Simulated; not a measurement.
# Hg2Ba2Al2, r2SCAN: a self-consistent calculation at fixed positions

Program: an electronic-structure code (development build), plane waves with its own PAW datasets. The cell is a known structure type with other elements put in, at an estimated volume. It was generated, and needn't be a real material.

## Input

Lengths are in Å, energies in eV and positions fractional. Keys for the starting density, mixing and convergence are left out.

```yaml
crystal:
  lattice:
    - [4.61285, 0.0, 0.0]
    - [-2.306425, 3.994849, 0.0]
    - [0.0, 0.0, 9.222853]
  atoms:
    - { symbol: Hg, position: [0.3333, 0.6667, 0.25] }
    - { symbol: Hg, position: [0.6666, 0.3333, 0.75] }
    - { symbol: Ba, position: [0.0, 0.0, 0.0] }
    - { symbol: Ba, position: [0.0, 0.0, 0.5] }
    - { symbol: Al, position: [0.3333, 0.6667, 0.75] }
    - { symbol: Al, position: [0.6666, 0.3333, 0.25] }
kpoints:
  mp_grid: { grid: [5, 5, 2], shift: [0.0, 0.0, 0.5] }
magnetization:
  spin_polarized: false
scf:
  occupations: { method: cold, width: 0.0674 }
  lower_state_search: "off"
hamiltonian:
  pseudopotentials: { kind: paw }
  xc: r2scan
basis:
  ecutwfc: 500
```

## Result

- Free energy: -40667.2099 eV per cell, -6777.8683 eV per atom (its zero depends on the PAW datasets)
- Energy extrapolated to zero smearing: -40667.2065 eV per cell
- Valence electrons: 66
- k-points at the start of the run: 9
- Spin: not polarised

Electrons near each atom are the smooth valence density's integral over a sphere (radii in Å: Hg 1.40, Ba 1.40, Al 1.40). The spheres may overlap, only waves up to 11 Å⁻¹ are summed, and the values aren't ionic charges.

| Atom | Electrons |
|---|---|
| Hg 1 | 18.77 |
| Hg 2 | 18.77 |
| Ba 3 | 7.39 |
| Ba 4 | 7.39 |
| Al 5 | 2.07 |
| Al 6 | 2.07 |

Long-wave Fourier components of the smooth valence density, as its integral over the cell times exp(-iG·r), in electrons:

| h k l | d, Å | Re | Im |
|---|---|---|---|
| 0 0 2 | 4.611 | -23.5 | 0.00 |
| 0 1 0 | 3.995 | -5.98 | 0.00 |
| 1 0 0 | 3.995 | -5.99 | -0.01 |
| 1 -1 0 | 3.995 | -5.99 | -0.01 |
| 0 1 1 | 3.666 | 23.3 | 0.00 |
| 0 1 -1 | 3.666 | -23.3 | 0.00 |
| 1 0 1 | 3.666 | -23.3 | -0.01 |
| 1 0 -1 | 3.666 | 23.3 | 0.01 |
| 1 -1 1 | 3.666 | 23.3 | 0.01 |
| 1 -1 -1 | 3.666 | -23.3 | -0.01 |
| 0 1 2 | 3.019 | 19.9 | 0.00 |
| 0 1 -2 | 3.019 | 19.9 | 0.00 |
| 1 0 2 | 3.019 | 19.9 | 0.00 |
| 1 0 -2 | 3.019 | 19.9 | 0.00 |

This state isn't known to be the ground state.
